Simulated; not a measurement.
# Ta6Al2Co4, r2SCAN: a self-consistent calculation at fixed positions

Program: an electronic-structure code (development build), plane waves with its own PAW datasets. The cell is a known structure type with other elements put in, at an estimated volume. It was generated, and needn't be a real material.

## Input

Lengths are in Å, energies in eV and positions fractional. Keys for the starting density, mixing and convergence are left out.

```yaml
crystal:
  lattice:
    - [3.191433, 0.0, 0.0]
    - [-1.595716, 2.763867, 0.0]
    - [0.0, 0.0, 19.763744]
  atoms:
    - { symbol: Ta, position: [0.6667, 0.3333, 0.63423] }
    - { symbol: Ta, position: [0.3334, 0.6667, 0.13423] }
    - { symbol: Ta, position: [0.6667, 0.3333, 0.86577] }
    - { symbol: Ta, position: [0.3333, 0.6666, 0.36577] }
    - { symbol: Ta, position: [0.0, 0.0, 0.5] }
    - { symbol: Ta, position: [0.0, 0.0, 0.0] }
    - { symbol: Al, position: [0.0, 0.0, 0.75] }
    - { symbol: Al, position: [0.0, 0.0, 0.25] }
    - { symbol: Co, position: [0.3333, 0.6667, 0.5675] }
    - { symbol: Co, position: [0.6666, 0.3333, 0.0675] }
    - { symbol: Co, position: [0.3333, 0.6667, 0.9325] }
    - { symbol: Co, position: [0.6667, 0.3334, 0.4325] }
kpoints:
  mp_grid: { grid: [6, 6, 1], shift: [0.0, 0.0, 0.5] }
magnetization:
  spin_polarized: false
scf:
  occupations: { method: fermi_dirac, width: 0.0165 }
  lower_state_search: "off"
hamiltonian:
  pseudopotentials: { kind: paw }
  xc: r2scan
basis:
  ecutwfc: 500
```

## Result

- Free energy: -81264.4379 eV per cell, -6772.0365 eV per atom (its zero depends on the PAW datasets)
- Energy extrapolated to zero smearing: -81264.4343 eV per cell
- Valence electrons: 152
- k-points at the start of the run: 13
- Spin: not polarised

Electrons near each atom are the smooth valence density's integral over a sphere (radii in Å: Ta 1.40, Al 1.40, Co 1.39). The spheres may overlap, only waves up to 11 Å⁻¹ are summed, and the values aren't ionic charges.

| Atom | Electrons |
|---|---|
| Ta 1 | 11.52 |
| Ta 2 | 11.52 |
| Ta 3 | 11.52 |
| Ta 4 | 11.52 |
| Ta 5 | 12.07 |
| Ta 6 | 12.07 |
| Al 7 | 2.04 |
| Al 8 | 2.04 |
| Co 9 | 18.42 |
| Co 10 | 18.42 |
| Co 11 | 18.42 |
| Co 12 | 18.42 |

Long-wave Fourier components of the smooth valence density, as its integral over the cell times exp(-iG·r), in electrons:

| h k l | d, Å | Re | Im |
|---|---|---|---|
| 0 0 2 | 9.882 | 57.0 | 0.00 |
| 0 0 4 | 4.941 | -22.9 | 0.00 |
| 0 0 6 | 3.294 | -20.8 | 0.00 |
| 1 0 0 | 2.764 | -23.5 | 0.00 |
| 0 1 0 | 2.764 | -23.5 | 0.00 |
| 1 -1 0 | 2.764 | -23.5 | 0.00 |
| 0 1 1 | 2.737 | -2.20 | 0.00 |
| 0 1 -1 | 2.737 | 2.22 | -0.01 |
| 1 0 1 | 2.737 | 2.20 | 0.00 |
| 1 0 -1 | 2.737 | -2.22 | -0.01 |
| 1 -1 1 | 2.737 | -2.21 | -0.01 |
| 1 -1 -1 | 2.737 | 2.21 | 0.01 |
| 0 1 2 | 2.662 | -3.54 | -0.01 |
| 0 1 -2 | 2.662 | -3.54 | 0.01 |

This state isn't known to be the ground state.
